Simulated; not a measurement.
# Bi4Sm2Au2, PBE +U: a self-consistent calculation at fixed positions

Program: an electronic-structure code (development build), plane waves with its own PAW datasets. The cell matches entry 1561802 of the Crystallography Open Database, at 0.980 times its volume per atom.

## Input

Lengths are in Å, energies in eV and positions fractional. Keys for the starting density, mixing and convergence are left out.

```yaml
crystal:
  lattice:
    - [4.56759333, 0.0, 0.0]
    - [0.0, 4.56759333, 0.0]
    - [0.0, 0.0, 9.68043753]
  atoms:
    - { symbol: Bi, position: [0.25, 0.25, 0.8153] }
    - { symbol: Bi, position: [0.75, 0.75, 0.1847] }
    - { symbol: Sm, position: [0.75, 0.75, 0.7635], spin: 5.0 }
    - { symbol: Sm, position: [0.25, 0.25, 0.2365], spin: -5.0 }
    - { symbol: Bi, position: [0.75, 0.25, 0.5] }
    - { symbol: Bi, position: [0.25, 0.75, 0.5] }
    - { symbol: Au, position: [0.75, 0.25, 0.0] }
    - { symbol: Au, position: [0.25, 0.75, 0.0] }
kpoints:
  mp_grid: { grid: [4, 4, 2], shift: [0.5, 0.5, 0.0] }
magnetization:
  spin_polarized: true
scf:
  occupations: { method: fermi_dirac }
hamiltonian:
  pseudopotentials: { kind: paw }
  xc: pbe
  hubbard:
    projectors: all-electron-ortho-atomic
    sites: [{ species: Sm, l: f, u: 3.73, j: 0.97 }]
basis:
  ecutwfc: 420
```

## Result

- Free energy: -92377.3842 eV per cell, -11547.1730 eV per atom (its zero depends on the PAW datasets)
- Energy extrapolated to zero smearing: -92377.2919 eV per cell
- Valence electrons: 130
- k-points at the start of the run: 16 (the crystal's symmetry wasn't imposed)
- Spin: collinear
- Total spin moment of the cell: about 0.0 μB

Electrons near each atom are the smooth valence density's integral over a sphere (radii in Å: Bi 1.40, Sm 1.40, Au 1.40). The spheres may overlap, only waves up to 11 Å⁻¹ are summed, and the values aren't ionic charges. The spin moments are the program's own, from other spheres that don't overlap.

| Atom | Electrons | Spin moment, μB |
|---|---|---|
| Bi 1 | 12.96 | -0.02 |
| Bi 2 | 12.96 | 0.02 |
| Sm 3 | 13.76 | 5.56 |
| Sm 4 | 13.76 | -5.56 |
| Bi 5 | 12.89 | 0.00 |
| Bi 6 | 12.89 | 0.00 |
| Au 7 | 17.92 | 0.00 |
| Au 8 | 17.92 | 0.00 |

Long-wave Fourier components of the smooth valence density, as its integral over the cell times exp(-iG·r), in electrons:

| h k l | d, Å | Re | Im |
|---|---|---|---|
| 0 0 1 | 9.680 | 21.9 | 0.00 |
| 0 0 2 | 4.840 | 14.4 | 0.00 |
| 0 1 1 | 4.131 | -3.16 | 0.00 |
| 0 1 -1 | 4.131 | 3.17 | 0.00 |
| 1 0 1 | 4.131 | -3.17 | 0.00 |
| 1 0 -1 | 4.131 | 3.17 | 0.00 |
| 0 1 2 | 3.322 | 9.54 | 0.00 |
| 0 1 -2 | 3.322 | -9.54 | 0.00 |
| 1 0 2 | 3.322 | 9.54 | 0.00 |
| 1 0 -2 | 3.322 | -9.54 | 0.00 |
| 1 1 0 | 3.230 | 6.44 | 0.00 |
| 1 -1 0 | 3.230 | -6.44 | 0.00 |
| 0 0 3 | 3.227 | -12.8 | 0.00 |
| 1 1 1 | 3.064 | -0.21 | 0.00 |

This state isn't known to be the ground state. An open f shell has many self-consistent states, and a run often ends in a higher one.
